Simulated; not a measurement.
# Li2O8P2Ni2, r2SCAN: a self-consistent calculation at fixed positions

Program: an electronic-structure code (development build), plane waves with its own PAW datasets. The cell is disordered. It was generated, and needn't be a real material.

## Input

Lengths are in Å, energies in eV and positions fractional. Keys for the starting density, mixing and convergence are left out.

```yaml
crystal:
  lattice:
    - [5.173584, 0.8356, 0.15337]
    - [-1.166713, 5.392422, -0.706582]
    - [-0.087037, 0.161574, 4.696598]
  atoms:
    - { symbol: Li, position: [0.509298, 0.01116, 0.981662] }
    - { symbol: Li, position: [0.690166, 0.466129, 0.052551] }
    - { symbol: O, position: [0.105349, 0.425533, 0.035052] }
    - { symbol: O, position: [0.69861, 0.898865, 0.358112] }
    - { symbol: O, position: [0.358498, 0.637329, 0.888417] }
    - { symbol: O, position: [0.079258, 0.528719, 0.404557] }
    - { symbol: P, position: [0.192817, 0.85522, 0.616888] }
    - { symbol: P, position: [0.276749, 0.218891, 0.385044] }
    - { symbol: O, position: [0.912188, 0.139837, 0.983282] }
    - { symbol: O, position: [0.82801, 0.642005, 0.630785] }
    - { symbol: O, position: [0.380805, 0.650386, 0.290971] }
    - { symbol: O, position: [0.354099, 0.322302, 0.80371] }
    - { symbol: Ni, position: [0.047543, 0.810956, 0.120109] }
    - { symbol: Ni, position: [0.830223, 0.247725, 0.564265] }
kpoints:
  mp_grid: { grid: [4, 3, 4], shift: [0.0, 0.0, 0.0] }
magnetization:
  spin_polarized: false
scf:
  occupations: { method: fermi_dirac }
  lower_state_search: "off"
hamiltonian:
  pseudopotentials: { kind: paw }
  xc: r2scan
basis:
  ecutwfc: 500
```

## Result

- Free energy: -18139.5257 eV per cell, -1295.6804 eV per atom (its zero depends on the PAW datasets)
- Energy extrapolated to zero smearing: -18139.3842 eV per cell
- Valence electrons: 100
- k-points at the start of the run: 26
- Spin: not polarised

Electrons near each atom are the smooth valence density's integral over a sphere (radii in Å: Li 1.40, O 0.95, P 1.39, Ni 1.38). The spheres may overlap, only waves up to 11 Å⁻¹ are summed, and the values aren't ionic charges.

| Atom | Electrons |
|---|---|
| Li 1 | 3.05 |
| Li 2 | 2.95 |
| O 3 | 5.46 |
| O 4 | 5.43 |
| O 5 | 5.51 |
| O 6 | 5.61 |
| P 7 | 4.57 |
| P 8 | 4.45 |
| O 9 | 5.48 |
| O 10 | 5.44 |
| O 11 | 5.50 |
| O 12 | 5.51 |
| Ni 13 | 17.63 |
| Ni 14 | 17.34 |

Long-wave Fourier components of the smooth valence density, as its integral over the cell times exp(-iG·r), in electrons:

| h k l | d, Å | Re | Im |
|---|---|---|---|
| 0 1 0 | 5.532 | -5.41 | 2.98 |
| 1 0 0 | 5.234 | 24.3 | 0.10 |
| 0 0 1 | 4.681 | 0.29 | -5.56 |
| 1 -1 0 | 3.911 | -11.5 | 7.20 |
| 0 1 -1 | 3.741 | -15.1 | 17.7 |
| 1 1 0 | 3.702 | 16.1 | 9.92 |
| 1 0 1 | 3.509 | -4.24 | -24.3 |
| 1 0 -1 | 3.470 | 8.31 | -10.1 |
| 0 1 1 | 3.426 | 20.0 | 7.50 |
| 1 -1 1 | 3.113 | 8.44 | -7.75 |
| 1 1 -1 | 2.979 | -5.41 | 10.4 |
| 1 -1 -1 | 2.901 | 12.8 | -7.25 |
| 1 1 1 | 2.833 | 12.9 | 10.1 |
| 0 2 0 | 2.766 | -19.3 | 2.71 |

This state isn't known to be the ground state.
